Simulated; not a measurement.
# Ca3CoO, r2SCANh: a self-consistent calculation at fixed positions

Program: an electronic-structure code (development build), plane waves with its own PAW datasets. The cell is a known structure type with other elements put in, at an estimated volume. It was generated, and needn't be a real material.

## Input

Lengths are in Å, energies in eV and positions fractional. Keys for the starting density, mixing and convergence are left out.

```yaml
crystal:
  lattice:
    - [4.58099774, 0.0, 0.0]
    - [0.0, 4.58099774, 0.0]
    - [0.0, 0.0, 4.58099774]
  atoms:
    - { symbol: Ca, position: [0.0, 0.5, 0.5] }
    - { symbol: Ca, position: [0.5, 0.0, 0.5] }
    - { symbol: Ca, position: [0.5, 0.5, 0.0] }
    - { symbol: Co, position: [0.0, 0.0, 0.0], spin: 3.0 }
    - { symbol: O, position: [0.5, 0.5, 0.5] }
kpoints:
  mp_grid: { grid: [2, 2, 2], shift: [0, 0, 0] }
magnetization:
  spin_polarized: true
scf:
  occupations: { method: fermi_dirac }
hamiltonian:
  pseudopotentials: { kind: paw }
  xc: r2scanh
basis:
  ecutwfc: 500
```

## Result

The hybrid ran on the mesh above. Its free energy and density were then corrected to a 4×4×4 mesh, by adding the change that an r2SCAN run showed between the two meshes.

- Free energy: -11166.2123 eV per cell, -2233.2425 eV per atom (its zero depends on the PAW datasets)
- Valence electrons: 53
- k-points at the start of the run: 4
- Spin: collinear
- Total spin moment of the cell: about 1.3 μB

Electrons near each atom are the smooth valence density's integral over a sphere (radii in Å: Ca 1.40, Co 1.39, O 0.95). The spheres may overlap, only waves up to 11 Å⁻¹ are summed, and the values aren't ionic charges. The spin moments are the program's own, from other spheres that don't overlap.

| Atom | Electrons | Spin moment, μB |
|---|---|---|
| Ca 1 | 8.63 | -0.04 |
| Ca 2 | 8.63 | -0.04 |
| Ca 3 | 8.63 | -0.04 |
| Co 4 | 16.14 | 1.91 |
| O 5 | 5.80 | 0.00 |

Long-wave Fourier components of the smooth valence density, as its integral over the cell times exp(-iG·r), in electrons:

| h k l | d, Å | Re | Im |
|---|---|---|---|
| 0 0 1 | 4.581 | 2.06 | 0.00 |
| 0 1 0 | 4.581 | 2.06 | 0.00 |
| 1 0 0 | 4.581 | 2.06 | 0.00 |
| 0 1 1 | 3.239 | 11.9 | 0.00 |
| 0 1 -1 | 3.239 | 11.9 | 0.00 |
| 1 0 1 | 3.239 | 11.9 | 0.00 |
| 1 0 -1 | 3.239 | 11.9 | 0.00 |
| 1 1 0 | 3.239 | 11.9 | 0.00 |
| 1 -1 0 | 3.239 | 11.9 | 0.00 |
| 1 1 1 | 2.645 | 22.4 | 0.00 |
| 1 1 -1 | 2.645 | 22.4 | 0.00 |
| 1 -1 1 | 2.645 | 22.4 | 0.00 |
| 1 -1 -1 | 2.645 | 22.4 | 0.00 |
| 0 0 2 | 2.291 | 27.3 | 0.00 |

This state isn't known to be the ground state. A hybrid can settle in a wrong state on a partly filled d or f shell, so these values are doubtful.
